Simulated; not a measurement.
# NbP, a composed functional: a self-consistent calculation at fixed positions

Program: an electronic-structure code (development build), plane waves with its own PAW datasets. The cell is a known structure type with other elements put in, at an estimated volume. It was generated, and needn't be a real material.

## Input

Lengths are in Å, energies in eV and positions fractional. Keys for the starting density, mixing and convergence are left out.

```yaml
crystal:
  lattice:
    - [0.0, 2.357289, 2.357289]
    - [2.357289, 0.0, 2.357289]
    - [2.357289, 2.357289, 0.0]
  atoms:
    - { symbol: Nb, position: [0.5, 0.5, 0.5] }
    - { symbol: P, position: [0.0, 0.0, 0.0] }
kpoints:
  mp_grid: { grid: [7, 7, 7], shift: [0.0, 0.0, 0.0] }
magnetization:
  spin_polarized: false
scf:
  occupations: { method: fermi_dirac }
  lower_state_search: "off"
hamiltonian:
  pseudopotentials: { kind: paw }
  xc: { exchange: r2scan, correlation: pbe }
basis:
  ecutwfc: 500
```

## Result

- Free energy: -5322.8760 eV per cell, -2661.4380 eV per atom (its zero depends on the PAW datasets)
- Energy extrapolated to zero smearing: -5322.8576 eV per cell
- Valence electrons: 18
- k-points at the start of the run: 20
- Spin: not polarised

Electrons near each atom are the smooth valence density's integral over a sphere (radii in Å: Nb 1.40, P 1.39). The spheres may overlap, only waves up to 11 Å⁻¹ are summed, and the values aren't ionic charges.

| Atom | Electrons |
|---|---|
| Nb 1 | 12.09 |
| P 2 | 5.80 |

Long-wave Fourier components of the smooth valence density, as its integral over the cell times exp(-iG·r), in electrons:

| h k l | d, Å | Re | Im |
|---|---|---|---|
| 0 0 1 | 2.722 | -4.61 | 0.00 |
| 0 1 0 | 2.722 | -4.61 | 0.00 |
| 1 0 0 | 2.722 | -4.61 | 0.00 |
| 1 1 1 | 2.722 | -4.61 | 0.00 |
| 0 1 1 | 2.357 | 5.85 | 0.00 |
| 1 0 1 | 2.357 | 5.85 | 0.00 |
| 1 1 0 | 2.357 | 5.85 | 0.00 |
| 0 1 -1 | 1.667 | 2.33 | 0.00 |
| 1 0 -1 | 1.667 | 2.33 | 0.00 |
| 1 1 2 | 1.667 | 2.33 | 0.00 |
| 1 -1 0 | 1.667 | 2.33 | 0.00 |
| 1 2 1 | 1.667 | 2.33 | 0.00 |
| 2 1 1 | 1.667 | 2.33 | 0.00 |
| 0 1 2 | 1.421 | -1.74 | 0.00 |

This state isn't known to be the ground state.
